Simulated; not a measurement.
# Ca2Sb2Li2, r2SCAN: a self-consistent calculation at fixed positions

Program: an electronic-structure code (development build), plane waves with its own PAW datasets. The cell is a known structure type with other elements put in, then strained and with its atoms displaced. It was generated, and needn't be a real material.

## Input

Lengths are in Å, energies in eV and positions fractional. Keys for the starting density, mixing and convergence are left out.

```yaml
crystal:
  lattice:
    - [4.626498, 0.085486, 0.048402]
    - [-2.239216, 3.908764, 0.005986]
    - [0.088583, 0.063793, 8.300301]
  atoms:
    - { symbol: Ca, position: [0.96206, 0.025499, 0.001242] }
    - { symbol: Ca, position: [0.985474, 0.939848, 0.507952] }
    - { symbol: Sb, position: [0.300897, 0.625867, 0.765261] }
    - { symbol: Sb, position: [0.702268, 0.328627, 0.246493] }
    - { symbol: Li, position: [0.325617, 0.718093, 0.247546] }
    - { symbol: Li, position: [0.65298, 0.318162, 0.741146] }
kpoints:
  mp_grid: { grid: [5, 5, 2], shift: [0.5, 0.5, 0.0] }
magnetization:
  spin_polarized: false
scf:
  occupations: { method: fermi_dirac }
  lower_state_search: "off"
hamiltonian:
  pseudopotentials: { kind: paw }
  xc: r2scan
basis:
  ecutwfc: 500
```

## Result

- Free energy: -17057.7447 eV per cell, -2842.9574 eV per atom (its zero depends on the PAW datasets)
- Energy extrapolated to zero smearing: -17057.7446 eV per cell
- Valence electrons: 56
- k-points at the start of the run: 26
- Spin: not polarised

Electrons near each atom are the smooth valence density's integral over a sphere (radii in Å: Ca 1.40, Sb 1.40, Li 1.40). The spheres may overlap, only waves up to 11 Å⁻¹ are summed, and the values aren't ionic charges.

| Atom | Electrons |
|---|---|
| Ca 1 | 8.39 |
| Ca 2 | 8.33 |
| Sb 3 | 13.29 |
| Sb 4 | 13.31 |
| Li 5 | 2.91 |
| Li 6 | 2.84 |

Long-wave Fourier components of the smooth valence density, as the integral over the cell of the density times exp(-iG·r), in electrons:

| h k l | d, Å | Re | Im |
|---|---|---|---|
| 0 0 1 | 8.298 | 1.56 | 0.30 |
| 0 0 2 | 4.149 | -12.9 | 0.54 |
| 1 0 0 | 4.056 | 4.54 | 2.18 |
| 0 1 0 | 3.949 | -1.22 | -0.31 |
| 1 -1 0 | 3.927 | -2.65 | 2.17 |
| 1 0 1 | 3.682 | 15.9 | -0.06 |
| 1 0 -1 | 3.607 | -16.6 | 0.25 |
| 0 1 1 | 3.587 | -13.0 | -5.27 |
| 1 -1 1 | 3.564 | -14.0 | 8.47 |
| 0 1 -1 | 3.546 | 12.1 | -0.21 |
| 1 -1 -1 | 3.536 | 12.4 | 1.70 |
| 1 0 2 | 2.938 | 20.0 | 0.83 |
| 0 1 2 | 2.882 | 19.9 | 1.05 |
| 1 -1 2 | 2.867 | 20.2 | -1.27 |

This state isn't known to be the ground state.
